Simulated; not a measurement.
# Sb4Be4Na4, PBE: a self-consistent calculation at fixed positions

Program: an electronic-structure code (development build), plane waves with its own PAW datasets. The cell is strained, with displaced atoms. It was generated, and needn't be a real material.

## Input

Lengths are in Å, energies in eV and positions fractional. Keys for the starting density, mixing and convergence are left out.

```yaml
crystal:
  lattice:
    - [6.10661, 3.524857, 0.005262]
    - [-2.037123, 3.527605, -0.000423]
    - [0.006393, 0.002593, 9.150435]
  atoms:
    - { symbol: Sb, position: [0.1863, 0.434327, 0.241682] }
    - { symbol: Sb, position: [0.690407, 0.068066, 0.237958] }
    - { symbol: Sb, position: [0.331334, 0.98833, 0.736103] }
    - { symbol: Sb, position: [0.870436, 0.492584, 0.767675] }
    - { symbol: Be, position: [0.163079, 0.49741, 0.751753] }
    - { symbol: Be, position: [0.688194, 0.991442, 0.75322] }
    - { symbol: Be, position: [0.344229, 0.031499, 0.237062] }
    - { symbol: Be, position: [0.808966, 0.492526, 0.241625] }
    - { symbol: Na, position: [0.996303, 0.978404, 0.025342] }
    - { symbol: Na, position: [0.483904, 0.477316, 0.981956] }
    - { symbol: Na, position: [0.985953, 0.969916, 0.5044] }
    - { symbol: Na, position: [0.493678, 0.504757, 0.516813] }
kpoints:
  mp_grid: { grid: [3, 5, 2], shift: [0.0, 0.5, 0.0] }
magnetization:
  spin_polarized: false
scf:
  occupations: { method: fermi_dirac }
  lower_state_search: "off"
hamiltonian:
  pseudopotentials: { kind: paw }
  xc: pbe
basis:
  ecutwfc: 420
```

## Result

- Free energy: -32253.6469 eV per cell, -2687.8039 eV per atom (its zero depends on the PAW datasets)
- Energy extrapolated to zero smearing: -32253.6323 eV per cell
- Valence electrons: 104
- k-points at the start of the run: 16
- Spin: not polarised

Electrons near each atom are the smooth valence density's integral over a sphere (radii in Å: Sb 1.40, Be 1.31, Na 1.40). The spheres may overlap, only waves up to 11 Å⁻¹ are summed, and the values aren't ionic charges.

| Atom | Electrons |
|---|---|
| Sb 1 | 13.40 |
| Sb 2 | 13.51 |
| Sb 3 | 13.33 |
| Sb 4 | 13.44 |
| Be 5 | 2.27 |
| Be 6 | 1.78 |
| Be 7 | 2.19 |
| Be 8 | 2.30 |
| Na 9 | 8.31 |
| Na 10 | 8.26 |
| Na 11 | 8.24 |
| Na 12 | 8.25 |

Long-wave Fourier components of the smooth valence density, as the integral over the cell of the density times exp(-iG·r), in electrons:

| h k l | d, Å | Re | Im |
|---|---|---|---|
| 0 0 1 | 9.150 | 2.32 | 0.65 |
| 1 0 0 | 7.051 | 2.91 | -1.86 |
| 1 0 1 | 5.589 | 3.49 | 1.10 |
| 1 0 -1 | 5.581 | -0.77 | 1.43 |
| 0 0 2 | 4.575 | -21.3 | -5.42 |
| 0 1 0 | 4.074 | -0.28 | -7.46 |
| 1 0 2 | 3.841 | -4.98 | 1.11 |
| 1 0 -2 | 3.835 | 0.46 | 1.24 |
| 0 1 -1 | 3.722 | 7.15 | 0.14 |
| 0 1 1 | 3.721 | -10.7 | -4.75 |
| 1 -1 0 | 3.527 | 6.80 | 0.33 |
| 1 1 0 | 3.527 | 8.38 | 5.12 |
| 2 0 0 | 3.526 | 5.76 | 8.19 |
| 1 -1 1 | 3.292 | 27.3 | -4.77 |

This state isn't known to be the ground state.
